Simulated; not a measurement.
# Ni4Si2, PBE with spin-orbit coupling: a self-consistent calculation at fixed positions

Program: an electronic-structure code (development build), plane waves with its own PAW datasets. The cell is a known structure type with other elements put in, then strained and with its atoms displaced. It was generated, and needn't be a real material.

## Input

Lengths are in Å, energies in eV and positions fractional. Keys for the starting density, mixing and convergence are left out.

```yaml
crystal:
  lattice:
    - [-0.046813, 3.165277, 3.180463]
    - [3.068738, 0.022267, 3.111383]
    - [3.18351, 3.210969, -0.092505]
  atoms:
    - { symbol: Ni, position: [0.631978, 0.619313, 0.586228], spin: 2, spin_axis: [0.70392, 0.70999, -0.02045] }
    - { symbol: Ni, position: [0.104124, 0.644927, 0.637032], spin: 2, spin_axis: [0.70392, 0.70999, -0.02045] }
    - { symbol: Ni, position: [0.641066, 0.609018, 0.111649], spin: 2, spin_axis: [0.70392, 0.70999, -0.02045] }
    - { symbol: Ni, position: [0.637775, 0.111115, 0.621598], spin: 2, spin_axis: [0.70392, 0.70999, -0.02045] }
    - { symbol: Si, position: [0.010213, 0.997497, 0.001583] }
    - { symbol: Si, position: [0.241083, 0.260741, 0.235072] }
kpoints:
  mp_grid: { grid: [5, 5, 5], shift: [0.0, 0.0, 0.5] }
magnetization:
  noncollinear: true
  spin_orbit: true
scf:
  occupations: { method: fermi_dirac }
hamiltonian:
  pseudopotentials: { kind: paw_fr }
  xc: pbe
basis:
  ecutwfc: 420
```

## Result

- Free energy: -24630.4876 eV per cell, -4105.0813 eV per atom (its zero depends on the PAW datasets)
- Energy extrapolated to zero smearing: -24630.4328 eV per cell
- Valence electrons: 80
- k-points at the start of the run: 125
- Spin: spinor wavefunctions, with every site's spin moment under 0.01 μB

Electrons near each atom are the smooth valence density's integral over a sphere (radii in Å: Ni 1.38, Si 1.40). The spheres may overlap, only waves up to 11 Å⁻¹ are summed, and the values aren't ionic charges.

| Atom | Electrons |
|---|---|
| Ni 1 | 18.61 |
| Ni 2 | 18.65 |
| Ni 3 | 18.57 |
| Ni 4 | 18.68 |
| Si 5 | 3.57 |
| Si 6 | 3.56 |

Long-wave Fourier components of the smooth valence density, as its integral over the cell times exp(-iG·r), in electrons:

| h k l | d, Å | Re | Im |
|---|---|---|---|
| 0 0 1 | 3.761 | -20.0 | 18.0 |
| 1 0 0 | 3.689 | -15.5 | 23.0 |
| 1 1 1 | 3.618 | -21.6 | -17.6 |
| 0 1 0 | 3.583 | -18.4 | 19.9 |
| 1 1 0 | 3.189 | -0.31 | -0.04 |
| 1 0 1 | 3.176 | 1.44 | -0.02 |
| 0 1 1 | 3.146 | -3.01 | 0.47 |
| 1 0 -1 | 2.299 | 0.47 | -4.77 |
| 1 1 2 | 2.259 | 1.78 | -8.32 |
| 0 1 -1 | 2.258 | 0.23 | -3.94 |
| 2 1 1 | 2.243 | 0.63 | -3.68 |
| 1 -1 0 | 2.212 | 0.61 | -4.15 |
| 1 2 1 | 2.185 | 0.37 | -4.44 |
| 1 1 -1 | 1.955 | 16.3 | -13.0 |

This state isn't known to be the ground state.
